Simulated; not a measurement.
# Tm2Cs2Se5Zn2, r2SCAN: a self-consistent calculation at fixed positions

Program: an electronic-structure code (development build), plane waves with its own PAW datasets. The cell is a crystal's, with a point defect. It was generated, and needn't be a real material.

## Input

Lengths are in Å, energies in eV and positions fractional. Keys for the starting density, mixing and convergence are left out.

```yaml
crystal:
  lattice:
    - [3.996827, -0.07946, -0.02744]
    - [2.151612, -7.718266, -0.05418]
    - [0.072331, -0.055318, -10.424332]
  atoms:
    - { symbol: Tm, position: [0.998309, 0.000539, 0.002712] }
    - { symbol: Tm, position: [0.015228, 0.002009, 0.504384] }
    - { symbol: Cs, position: [0.7551, 0.513299, 0.743649] }
    - { symbol: Cs, position: [0.254818, 0.48836, 0.25315] }
    - { symbol: Se, position: [0.580431, 0.771862, 0.447726] }
    - { symbol: Se, position: [0.601075, 0.766805, 0.049557] }
    - { symbol: Se, position: [0.368684, 0.252182, 0.551144] }
    - { symbol: Se, position: [0.047127, 0.900252, 0.763826] }
    - { symbol: Se, position: [0.951734, 0.105883, 0.257225] }
    - { symbol: Zn, position: [0.467051, 0.074117, 0.757436] }
    - { symbol: Zn, position: [0.529497, 0.926384, 0.2522] }
kpoints:
  mp_grid: { grid: [5, 3, 2], shift: [0.5, 0.5, 0.0] }
magnetization:
  spin_polarized: false
scf:
  occupations: { method: fermi_dirac }
  lower_state_search: standard
hamiltonian:
  pseudopotentials: { kind: paw }
  xc: r2scan
basis:
  ecutwfc: 500
```

## Result

- Free energy: -71272.1332 eV per cell, -6479.2848 eV per atom (its zero depends on the PAW datasets)
- Energy extrapolated to zero smearing: -71271.8047 eV per cell
- Valence electrons: 168
- k-points at the start of the run: 16
- Spin: not polarised

Electrons near each atom are the smooth valence density's integral over a sphere (radii in Å: Tm 1.40, Cs 1.40, Se 1.40, Zn 1.40). The spheres may overlap, only waves up to 11 Å⁻¹ are summed, and the values aren't ionic charges.

| Atom | Electrons |
|---|---|
| Tm 1 | 20.97 |
| Tm 2 | 20.98 |
| Cs 3 | 6.71 |
| Cs 4 | 6.72 |
| Se 5 | 15.25 |
| Se 6 | 15.19 |
| Se 7 | 15.11 |
| Se 8 | 15.29 |
| Se 9 | 15.30 |
| Zn 10 | 11.33 |
| Zn 11 | 11.51 |

Long-wave Fourier components of the smooth valence density, as its integral over the cell times exp(-iG·r), in electrons:

| h k l | d, Å | Re | Im |
|---|---|---|---|
| 0 0 1 | 10.423 | -14.2 | -4.68 |
| 0 1 0 | 7.674 | 75.3 | 14.1 |
| 0 1 1 | 6.210 | 6.02 | 14.5 |
| 0 1 -1 | 6.150 | -3.89 | 15.7 |
| 0 0 2 | 5.212 | 12.8 | -5.05 |
| 0 1 2 | 4.332 | 2.76 | 13.6 |
| 0 1 -2 | 4.291 | 19.8 | 7.88 |
| 1 1 0 | 3.903 | 15.1 | -13.1 |
| 0 2 0 | 3.837 | 25.5 | 5.38 |
| 1 0 0 | 3.829 | 11.3 | 2.62 |
| 1 1 1 | 3.675 | -5.68 | -2.55 |
| 1 1 -1 | 3.637 | 21.3 | -6.47 |
| 0 2 1 | 3.613 | 5.99 | 4.97 |
| 1 0 1 | 3.606 | 18.5 | 15.2 |

This state isn't known to be the ground state.
